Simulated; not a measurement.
# Ge12O24, r2SCAN +U: a self-consistent calculation at fixed positions

Program: an electronic-structure code (development build), plane waves with its own PAW datasets. The cell is a crystal's, with a point defect. It was generated, and needn't be a real material.

## Input

Lengths are in Å, energies in eV and positions fractional. Keys for the starting density, mixing and convergence are left out.

```yaml
crystal:
  lattice:
    - [4.42683648, 4.42683648, 0.0]
    - [-4.42683648, 4.42683648, 0.0]
    - [0.0, 0.0, 8.76513622]
  atoms:
    - { symbol: Ge, position: [0.0, 0.014261897, 0.012127463] }
    - { symbol: Ge, position: [0.0, 0.0, 0.333333333] }
    - { symbol: Ge, position: [0.0, 0.014261897, 0.654539203] }
    - { symbol: Ge, position: [0.5, 0.5, 0.0] }
    - { symbol: Ge, position: [0.5, 0.5, 0.333333333] }
    - { symbol: Ge, position: [0.5, 0.5, 0.666666667] }
    - { symbol: Ge, position: [0.5, 0.0, 0.166666667] }
    - { symbol: Ge, position: [0.5, 0.0, 0.5] }
    - { symbol: Ge, position: [0.5, 0.0, 0.833333333] }
    - { symbol: Ge, position: [0.0, 0.5, 0.166666667] }
    - { symbol: Ge, position: [0.0, 0.5, 0.5] }
    - { symbol: Ge, position: [0.0, 0.477825717, 0.833333333] }
    - { symbol: O, position: [0.304, 0.0, 0.0] }
    - { symbol: O, position: [0.304, 0.0, 0.333333333] }
    - { symbol: O, position: [0.304, 0.0, 0.666666667] }
    - { symbol: O, position: [0.804, 0.5, 0.0] }
    - { symbol: O, position: [0.804, 0.5, 0.333333333] }
    - { symbol: O, position: [0.804, 0.5, 0.666666667] }
    - { symbol: O, position: [0.696, 0.0, 0.0] }
    - { symbol: O, position: [0.696, 0.0, 0.333333333] }
    - { symbol: O, position: [0.696, 0.0, 0.666666667] }
    - { symbol: O, position: [0.196, 0.5, 0.0] }
    - { symbol: O, position: [0.196, 0.5, 0.333333333] }
    - { symbol: O, position: [0.196, 0.5, 0.666666667] }
    - { symbol: O, position: [0.5, 0.696, 0.166666667] }
    - { symbol: O, position: [0.5, 0.696, 0.5] }
    - { symbol: O, position: [0.5, 0.696, 0.833333333] }
    - { symbol: O, position: [0.0, 0.196, 0.166666667] }
    - { symbol: O, position: [0.0, 0.196, 0.5] }
    - { symbol: O, position: [0.0, 0.196, 0.833333333] }
    - { symbol: O, position: [0.5, 0.304, 0.166666667] }
    - { symbol: O, position: [0.5, 0.304, 0.5] }
    - { symbol: O, position: [0.5, 0.304, 0.833333333] }
    - { symbol: O, position: [0.0, 0.804, 0.166666667] }
    - { symbol: O, position: [0.0, 0.804, 0.5] }
    - { symbol: O, position: [0.0, 0.804, 0.833333333], spin: 1.0 }
kpoints:
  mp_grid: { grid: [3, 3, 2], shift: [0.0, 0.0, 0.0] }
magnetization:
  spin_polarized: true
scf:
  occupations: { method: fermi_dirac, width: 0.0725 }
hamiltonian:
  pseudopotentials: { kind: paw }
  xc: r2scan
  hubbard:
    projectors: all-electron-ortho-atomic
    sites: [{ species: O, l: p, u_eff: 6.79 }]
basis:
  ecutwfc: 500
total_charge: 1
```

## Result

- Free energy: -65232.7711 eV per cell, -1812.0214 eV per atom (its zero depends on the PAW datasets)
- Energy extrapolated to zero smearing: -65232.7711 eV per cell
- Valence electrons: 311
- k-points at the start of the run: 8
- Spin: collinear

Electrons near each atom are the smooth valence density's integral over a sphere (radii in Å: Ge 1.40, O 0.95). The spheres may overlap, only waves up to 11 Å⁻¹ are summed, and the values aren't ionic charges. The spin moments are the program's own, from other spheres that don't overlap.

| Atom | Electrons | Spin moment, μB |
|---|---|---|
| Ge 1 | 14.23 | 0.00 |
| Ge 2 | 14.10 | 0.00 |
| Ge 3 | 14.23 | 0.00 |
| Ge 4 | 14.11 | 0.00 |
| Ge 5 | 14.08 | 0.00 |
| Ge 6 | 14.11 | 0.00 |
| Ge 7 | 14.09 | 0.00 |
| Ge 8 | 14.09 | 0.00 |
| Ge 9 | 14.09 | 0.00 |
| Ge 10 | 14.09 | 0.00 |
| Ge 11 | 14.09 | 0.00 |
| Ge 12 | 14.22 | 0.00 |
| O 13 | 5.90 | 0.01 |
| O 14 | 5.90 | 0.00 |
| O 15 | 5.90 | 0.01 |
| O 16 | 5.90 | 0.00 |
| O 17 | 5.90 | 0.00 |
| O 18 | 5.90 | 0.00 |
| O 19 | 5.90 | 0.01 |
| O 20 | 5.90 | 0.00 |
| O 21 | 5.90 | 0.01 |
| O 22 | 5.90 | 0.00 |
| O 23 | 5.90 | 0.00 |
| O 24 | 5.90 | 0.00 |
| O 25 | 5.90 | 0.00 |
| O 26 | 5.90 | 0.00 |
| O 27 | 5.90 | 0.00 |
| O 28 | 5.97 | 0.00 |
| O 29 | 5.97 | 0.00 |
| O 30 | 5.95 | 0.00 |
| O 31 | 5.91 | 0.00 |
| O 32 | 5.91 | 0.00 |
| O 33 | 5.91 | 0.00 |
| O 34 | 5.91 | 0.00 |
| O 35 | 5.91 | 0.00 |
| O 36 | 5.54 | 0.86 |

Long-wave Fourier components of the smooth valence density, as its integral over the cell times exp(-iG·r), in electrons:

| h k l | d, Å | Re | Im |
|---|---|---|---|
| 0 0 1 | 8.765 | -0.98 | -1.69 |
| 0 1 0 | 6.261 | -0.11 | -4.03 |
| 1 0 0 | 6.261 | -0.31 | 0.00 |
| 0 1 1 | 5.095 | 1.60 | -2.77 |
| 0 1 -1 | 5.095 | -3.20 | 0.00 |
| 1 0 1 | 5.095 | -0.90 | -1.56 |
| 1 0 -1 | 5.095 | -0.90 | 1.56 |
| 1 1 0 | 4.427 | -0.07 | -3.70 |
| 1 -1 0 | 4.427 | -0.07 | 3.70 |
| 0 0 2 | 4.383 | 1.53 | -2.66 |
| 1 1 1 | 3.951 | 1.47 | -2.55 |
| 1 1 -1 | 3.951 | -2.94 | 0.00 |
| 1 -1 1 | 3.951 | -2.94 | 0.00 |
| 1 -1 -1 | 3.951 | 1.47 | 2.55 |

This state isn't known to be the ground state.
